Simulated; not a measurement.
# TlLi2Sb, r2SCAN with spin-orbit coupling: a self-consistent calculation at fixed positions

Program: an electronic-structure code (development build), plane waves with its own PAW datasets. The cell is a known structure type with other elements put in, then strained and with its atoms displaced. It was generated, and needn't be a real material.

## Input

Lengths are in Å, energies in eV and positions fractional. Keys for the starting density, mixing and convergence are left out.

```yaml
crystal:
  lattice:
    - [0.000468, 3.428378, 3.422832]
    - [3.426016, 0.000442, 3.422857]
    - [3.427343, 3.42973, -0.000884]
  atoms:
    - { symbol: Tl, position: [0.788407, 0.755098, 0.749808] }
    - { symbol: Li, position: [0.508002, 0.477417, 0.479489] }
    - { symbol: Sb, position: [0.998771, 0.975834, 0.024604] }
    - { symbol: Li, position: [0.230225, 0.254395, 0.256346] }
kpoints:
  mp_grid: { grid: [5, 5, 5], shift: [0.5, 0.5, 0.0] }
magnetization:
  noncollinear: true
  spin_orbit: true
scf:
  occupations: { method: fermi_dirac }
hamiltonian:
  pseudopotentials: { kind: paw_fr }
  xc: r2scan
basis:
  ecutwfc: 500
```

## Result

- Free energy: -18324.6896 eV per cell, -4581.1724 eV per atom (its zero depends on the PAW datasets)
- Energy extrapolated to zero smearing: -18324.6680 eV per cell
- Valence electrons: 34
- k-points at the start of the run: 63
- Spin: spinor wavefunctions, with every site's spin moment under 0.01 μB

Electrons near each atom are the smooth valence density's integral over a sphere (radii in Å: Tl 1.40, Li 1.40, Sb 1.40). The spheres may overlap, only waves up to 11 Å⁻¹ are summed, and the values aren't ionic charges.

| Atom | Electrons |
|---|---|
| Tl 1 | 11.49 |
| Li 2 | 2.53 |
| Sb 3 | 13.21 |
| Li 4 | 2.62 |

Long-wave Fourier components of the smooth valence density, as its integral over the cell times exp(-iG·r), in electrons:

| h k l | d, Å | Re | Im |
|---|---|---|---|
| 0 0 1 | 3.958 | 8.59 | 4.79 |
| 1 1 1 | 3.956 | 6.34 | -6.85 |
| 0 1 0 | 3.955 | 8.87 | 8.08 |
| 1 0 0 | 3.955 | 11.1 | 6.69 |
| 1 0 1 | 3.429 | 2.04 | 0.43 |
| 0 1 1 | 3.426 | 1.86 | 0.88 |
| 1 1 0 | 3.423 | 2.08 | 3.68 |
| 1 1 2 | 2.424 | 15.4 | -1.89 |
| 1 -1 0 | 2.423 | 15.4 | -2.18 |
| 0 1 -1 | 2.423 | 15.4 | 2.04 |
| 2 1 1 | 2.422 | 15.0 | -1.90 |
| 1 0 -1 | 2.422 | 15.4 | -0.11 |
| 1 2 1 | 2.421 | 15.3 | 0.19 |
| 1 0 2 | 2.068 | 3.27 | -4.51 |

This state isn't known to be the ground state.
